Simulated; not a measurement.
# Ru4Si4Tb2, PBE: a self-consistent calculation at fixed positions

Program: an electronic-structure code (development build), plane waves with its own PAW datasets. The cell is disordered. It was generated, and needn't be a real material.

## Input

Lengths are in Å, energies in eV and positions fractional. Keys for the starting density, mixing and convergence are left out.

```yaml
crystal:
  lattice:
    - [5.28521, 1.017157, 0.737972]
    - [0.486094, 6.305326, 0.07713]
    - [0.949748, -0.523525, 5.233478]
  atoms:
    - { symbol: Ru, position: [0.300078, 0.52722, 0.61292] }
    - { symbol: Ru, position: [0.264056, 0.966383, 0.752158] }
    - { symbol: Ru, position: [0.642296, 0.053779, 0.394652] }
    - { symbol: Ru, position: [0.090666, 0.328721, 0.090772] }
    - { symbol: Si, position: [0.835824, 0.66723, 0.388658] }
    - { symbol: Si, position: [0.644567, 0.036879, 0.946235] }
    - { symbol: Si, position: [0.574474, 0.406074, 0.158973] }
    - { symbol: Si, position: [0.782227, 0.689299, 5.3e-05] }
    - { symbol: Tb, position: [0.87656, 0.324751, 0.650417] }
    - { symbol: Tb, position: [0.250716, 0.829796, 0.243077] }
kpoints:
  mp_grid: { grid: [4, 3, 4], shift: [0.0, 0.5, 0.5] }
magnetization:
  spin_polarized: false
scf:
  occupations: { method: fermi_dirac }
  lower_state_search: "off"
hamiltonian:
  pseudopotentials: { kind: paw }
  xc: pbe
basis:
  ecutwfc: 420
```

## Result

- Free energy: -45934.1836 eV per cell, -4593.4184 eV per atom (its zero depends on the PAW datasets)
- Energy extrapolated to zero smearing: -45933.4374 eV per cell
- Valence electrons: 118
- k-points at the start of the run: 24
- Spin: not polarised

Electrons near each atom are the smooth valence density's integral over a sphere (radii in Å: Ru 1.40, Si 1.40, Tb 1.40). The spheres may overlap, only waves up to 11 Å⁻¹ are summed, and the values aren't ionic charges.

| Atom | Electrons |
|---|---|
| Ru 1 | 15.03 |
| Ru 2 | 15.13 |
| Ru 3 | 15.29 |
| Ru 4 | 15.20 |
| Si 5 | 3.84 |
| Si 6 | 3.71 |
| Si 7 | 3.76 |
| Si 8 | 3.93 |
| Tb 9 | 17.26 |
| Tb 10 | 17.20 |

Long-wave Fourier components of the smooth valence density, as its integral over the cell times exp(-iG·r), in electrons:

| h k l | d, Å | Re | Im |
|---|---|---|---|
| 0 1 0 | 6.023 | 4.72 | -8.92 |
| 0 0 1 | 5.053 | -13.2 | 0.69 |
| 1 0 0 | 4.968 | 6.56 | -19.3 |
| 1 1 0 | 4.554 | 6.46 | -15.0 |
| 1 0 1 | 4.291 | 9.89 | -3.66 |
| 0 1 -1 | 4.217 | -10.8 | 9.32 |
| 1 1 1 | 3.714 | 0.54 | -8.97 |
| 0 1 1 | 3.598 | 10.6 | -8.64 |
| 1 -1 0 | 3.372 | -31.6 | 12.3 |
| 1 -1 1 | 3.311 | 14.0 | -2.84 |
| 1 1 -1 | 3.127 | -20.7 | -14.3 |
| 1 0 -1 | 3.085 | 7.76 | -11.0 |
| 0 2 0 | 3.012 | 7.14 | 20.9 |
| 1 2 0 | 3.001 | -4.51 | 9.19 |

This state isn't known to be the ground state.
